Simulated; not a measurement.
# Cl8Na4Mn2, PBE: a self-consistent calculation at fixed positions

Program: an electronic-structure code (development build), plane waves with its own PAW datasets. The cell is strained, with displaced atoms. It was generated, and needn't be a real material.

## Input

Lengths are in Å, energies in eV and positions fractional. Keys for the starting density, mixing and convergence are left out.

```yaml
crystal:
  lattice:
    - [7.185818, 0.054116, 0.073412]
    - [0.092615, 12.065293, 0.010908]
    - [0.040891, 0.00355, 3.919961]
  atoms:
    - { symbol: Cl, position: [0.097436, 0.189326, 0.058837] }
    - { symbol: Cl, position: [0.879788, 0.793873, 0.97962] }
    - { symbol: Cl, position: [0.61995, 0.302158, 0.029118] }
    - { symbol: Cl, position: [0.345915, 0.701079, 0.038209] }
    - { symbol: Na, position: [0.408738, 0.168848, 0.44882] }
    - { symbol: Na, position: [0.598592, 0.831621, 0.533627] }
    - { symbol: Na, position: [0.910728, 0.310637, 0.456194] }
    - { symbol: Na, position: [0.059722, 0.682168, 0.517296] }
    - { symbol: Mn, position: [0.033525, 0.001629, 0.053547] }
    - { symbol: Mn, position: [0.486846, 0.497744, 0.008182] }
    - { symbol: Cl, position: [0.217254, 0.951871, 0.482848] }
    - { symbol: Cl, position: [0.779842, 0.048303, 0.555711] }
    - { symbol: Cl, position: [0.737504, 0.545865, 0.401076] }
    - { symbol: Cl, position: [0.280069, 0.473329, 0.522332] }
kpoints:
  mp_grid: { grid: [3, 2, 5], shift: [0.0, 0.0, 0.0] }
magnetization:
  spin_polarized: false
scf:
  occupations: { method: fermi_dirac }
  lower_state_search: "off"
hamiltonian:
  pseudopotentials: { kind: paw }
  xc: pbe
basis:
  ecutwfc: 420
```

## Result

- Free energy: -22393.7403 eV per cell, -1599.5529 eV per atom (its zero depends on the PAW datasets)
- Energy extrapolated to zero smearing: -22393.4861 eV per cell
- Valence electrons: 122
- k-points at the start of the run: 16
- Spin: not polarised

Electrons near each atom are the smooth valence density's integral over a sphere (radii in Å: Cl 1.28, Na 1.40, Mn 1.40). The spheres may overlap, only waves up to 11 Å⁻¹ are summed, and the values aren't ionic charges.

| Atom | Electrons |
|---|---|
| Cl 1 | 6.28 |
| Cl 2 | 6.23 |
| Cl 3 | 6.22 |
| Cl 4 | 6.20 |
| Na 5 | 8.18 |
| Na 6 | 8.16 |
| Na 7 | 8.25 |
| Na 8 | 8.27 |
| Mn 9 | 14.18 |
| Mn 10 | 13.98 |
| Cl 11 | 6.25 |
| Cl 12 | 6.17 |
| Cl 13 | 6.18 |
| Cl 14 | 6.20 |

Long-wave Fourier components of the smooth valence density, as its integral over the cell times exp(-iG·r), in electrons:

| h k l | d, Å | Re | Im |
|---|---|---|---|
| 0 1 0 | 12.064 | 1.54 | 0.60 |
| 1 0 0 | 7.184 | 3.14 | -2.32 |
| 1 1 0 | 6.214 | 24.8 | -0.36 |
| 1 -1 0 | 6.132 | 22.7 | -3.19 |
| 0 2 0 | 6.032 | 8.52 | -2.55 |
| 1 2 0 | 4.654 | -14.0 | -8.55 |
| 1 -2 0 | 4.585 | 7.03 | -2.47 |
| 0 3 0 | 4.021 | -2.38 | -0.15 |
| 0 0 1 | 3.919 | -4.62 | -10.6 |
| 0 1 1 | 3.729 | -8.52 | -0.58 |
| 0 1 -1 | 3.726 | 4.02 | -0.39 |
| 2 0 0 | 3.592 | 18.8 | -0.70 |
| 1 3 0 | 3.532 | 35.7 | -0.30 |
| 1 -3 0 | 3.487 | 38.7 | -0.15 |

This state isn't known to be the ground state.
